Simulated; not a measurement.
# Co2FeC6N6F, r2SCAN: a self-consistent calculation at fixed positions

Program: an electronic-structure code (development build), plane waves with its own PAW datasets. The cell is a crystal's, with a point defect. It was generated, and needn't be a real material.

## Input

Lengths are in Å, energies in eV and positions fractional. Keys for the starting density, mixing and convergence are left out.

```yaml
crystal:
  lattice:
    - [-0.077876, 5.067002, 4.984213]
    - [5.059715, -0.088947, 4.995283]
    - [5.04019, 5.058548, -0.069422]
  atoms:
    - { symbol: Co, position: [0.49358, 0.502936, 0.496153] }
    - { symbol: Co, position: [0.242459, 0.261194, 0.239302] }
    - { symbol: Fe, position: [0.988693, 0.999949, 0.997445] }
    - { symbol: C, position: [0.817254, 0.187673, 0.184135] }
    - { symbol: C, position: [0.804597, 0.196051, 0.806561] }
    - { symbol: C, position: [0.189511, 0.808855, 0.804087] }
    - { symbol: C, position: [0.180092, 0.81335, 0.200572] }
    - { symbol: C, position: [0.804159, 0.809627, 0.19767] }
    - { symbol: C, position: [0.189152, 0.180218, 0.81902] }
    - { symbol: "N", position: [0.692213, 0.312471, 0.306614] }
    - { symbol: "N", position: [0.69474, 0.308382, 0.684661] }
    - { symbol: "N", position: [0.314944, 0.686325, 0.691122] }
    - { symbol: "N", position: [0.301558, 0.680161, 0.320523] }
    - { symbol: "N", position: [0.690002, 0.689241, 0.305948] }
    - { symbol: "N", position: [0.311347, 0.305781, 0.68938] }
    - { symbol: F, position: [0.754492, 0.833337, 0.661241] }
kpoints:
  mp_grid: { grid: [3, 3, 3], shift: [0.0, 0.0, 0.5] }
magnetization:
  spin_polarized: false
scf:
  occupations: { method: fermi_dirac, width: 0.0344 }
  lower_state_search: "off"
hamiltonian:
  pseudopotentials: { kind: paw }
  xc: r2scan
basis:
  ecutwfc: 500
```

## Result

- Free energy: -19362.2369 eV per cell, -1210.1398 eV per atom (its zero depends on the PAW datasets)
- Energy extrapolated to zero smearing: -19362.1562 eV per cell
- Valence electrons: 111
- k-points at the start of the run: 14
- Spin: not polarised

Electrons near each atom are the smooth valence density's integral over a sphere (radii in Å: Co 1.39, Fe 1.40, C 1.06, N 1.02, F 0.96). The spheres may overlap, only waves up to 11 Å⁻¹ are summed, and the values aren't ionic charges.

| Atom | Electrons |
|---|---|
| Co 1 | 17.68 |
| Co 2 | 15.49 |
| Fe 3 | 17.15 |
| C 4 | 4.24 |
| C 5 | 4.52 |
| C 6 | 4.42 |
| C 7 | 4.25 |
| C 8 | 4.56 |
| C 9 | 4.28 |
| N 10 | 5.14 |
| N 11 | 5.29 |
| N 12 | 5.28 |
| N 13 | 5.21 |
| N 14 | 5.33 |
| N 15 | 5.18 |
| F 16 | 6.50 |

Long-wave Fourier components of the smooth valence density, as its integral over the cell times exp(-iG·r), in electrons:

| h k l | d, Å | Re | Im |
|---|---|---|---|
| 0 1 0 | 5.903 | -1.16 | -8.98 |
| 1 0 0 | 5.886 | -2.07 | -7.62 |
| 0 0 1 | 5.874 | -6.33 | -9.44 |
| 1 1 1 | 5.767 | -4.07 | 8.71 |
| 1 0 1 | 5.106 | 27.6 | -3.07 |
| 0 1 1 | 5.088 | 26.8 | -0.16 |
| 1 1 0 | 5.024 | 27.5 | 5.11 |
| 1 -1 0 | 3.639 | 39.0 | 6.06 |
| 0 1 -1 | 3.610 | 36.5 | -8.64 |
| 1 0 -1 | 3.596 | 38.4 | -1.89 |
| 1 1 2 | 3.570 | 38.1 | 6.77 |
| 1 2 1 | 3.554 | 38.6 | -1.94 |
| 2 1 1 | 3.553 | 38.7 | 3.39 |
| 1 -1 1 | 3.100 | -2.57 | -10.4 |

This state isn't known to be the ground state.
